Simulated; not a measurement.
# Ge2Ca2Mn2Cu2Te2, a composed functional +U: a self-consistent calculation at fixed positions

Program: an electronic-structure code (development build), plane waves with its own PAW datasets. The cell is a stack of two films. It was generated, and needn't be a real material.

## Input

Lengths are in Å, energies in eV and positions fractional. Keys for the starting density, mixing and convergence are left out.

```yaml
crystal:
  lattice:
    - [4.362183, 0.035178, 0.006979]
    - [0.059775, 7.074001, -0.102267]
    - [0.013916, -0.119995, 8.254195]
  atoms:
    - { symbol: Ge, position: [0.531699, 0.362932, 0.141249] }
    - { symbol: Ge, position: [0.032063, 0.926626, 0.399649] }
    - { symbol: Ca, position: [0.526911, 0.819524, 0.127181] }
    - { symbol: Ca, position: [0.031978, 0.482567, 0.405395] }
    - { symbol: Mn, position: [0.046979, 0.656372, 0.137045], spin: 4.5 }
    - { symbol: Mn, position: [0.533067, 0.658967, 0.397359], spin: 4.5 }
    - { symbol: Cu, position: [0.911531, 0.842403, 0.847112], spin: 1.0 }
    - { symbol: Cu, position: [0.395688, 0.945192, 0.654742], spin: 1.0 }
    - { symbol: Te, position: [0.400729, 0.607719, 0.833733] }
    - { symbol: Te, position: [0.890167, 0.168374, 0.649387] }
kpoints:
  mp_grid: { grid: [4, 3, 2], shift: [0.5, 0.0, 0.0] }
magnetization:
  spin_polarized: true
scf:
  occupations: { method: gaussian, width: 0.021 }
hamiltonian:
  pseudopotentials: { kind: paw }
  xc: { exchange: pbe, correlation: lda }
  hubbard:
    projectors: all-electron-ortho-atomic
    sites:
      - { species: Cu, l: d, u_eff: 3.5 }
      - { species: Mn, l: d, u_eff: 2.13 }
basis:
  ecutwfc: 420
```

## Result

- Free energy: -47575.0506 eV per cell, -4757.5051 eV per atom (its zero depends on the PAW datasets)
- Energy extrapolated to zero smearing: -47575.0504 eV per cell
- Valence electrons: 148
- k-points at the start of the run: 12
- Spin: collinear
- Total spin moment of the cell: about 7.2 μB

Electrons near each atom are the smooth valence density's integral over a sphere (radii in Å: Ge 1.40, Ca 1.40, Mn 1.40, Cu 1.40, Te 1.40). The spheres may overlap, only waves up to 11 Å⁻¹ are summed, and the values aren't ionic charges. The spin moments are the program's own, from other spheres that don't overlap.

| Atom | Electrons | Spin moment, μB |
|---|---|---|
| Ge 1 | 12.64 | -0.13 |
| Ge 2 | 12.86 | -0.04 |
| Ca 3 | 8.85 | 0.00 |
| Ca 4 | 8.78 | 0.00 |
| Mn 5 | 14.35 | 3.41 |
| Mn 6 | 14.31 | 3.47 |
| Cu 7 | 18.37 | -0.01 |
| Cu 8 | 18.40 | 0.00 |
| Te 9 | 14.15 | 0.00 |
| Te 10 | 14.15 | 0.00 |

Long-wave Fourier components of the smooth valence density, as its integral over the cell times exp(-iG·r), in electrons:

| h k l | d, Å | Re | Im |
|---|---|---|---|
| 0 0 1 | 8.252 | -6.70 | 5.84 |
| 0 1 0 | 7.071 | 5.63 | 43.7 |
| 0 1 -1 | 5.448 | -18.1 | -19.5 |
| 0 1 1 | 5.294 | -15.6 | 38.9 |
| 1 0 0 | 4.362 | 0.15 | -2.05 |
| 0 0 2 | 4.126 | -16.1 | -1.90 |
| 1 0 1 | 3.862 | -3.30 | 4.80 |
| 1 0 -1 | 3.850 | -4.02 | 2.49 |
| 1 1 0 | 3.740 | 22.7 | 2.78 |
| 1 -1 0 | 3.685 | 5.28 | 3.13 |
| 0 1 -2 | 3.609 | 23.7 | 7.52 |
| 0 2 0 | 3.535 | 0.19 | 8.76 |
| 0 1 2 | 3.519 | -32.3 | -13.5 |
| 1 1 -1 | 3.422 | -7.75 | 27.2 |

This state isn't known to be the ground state.
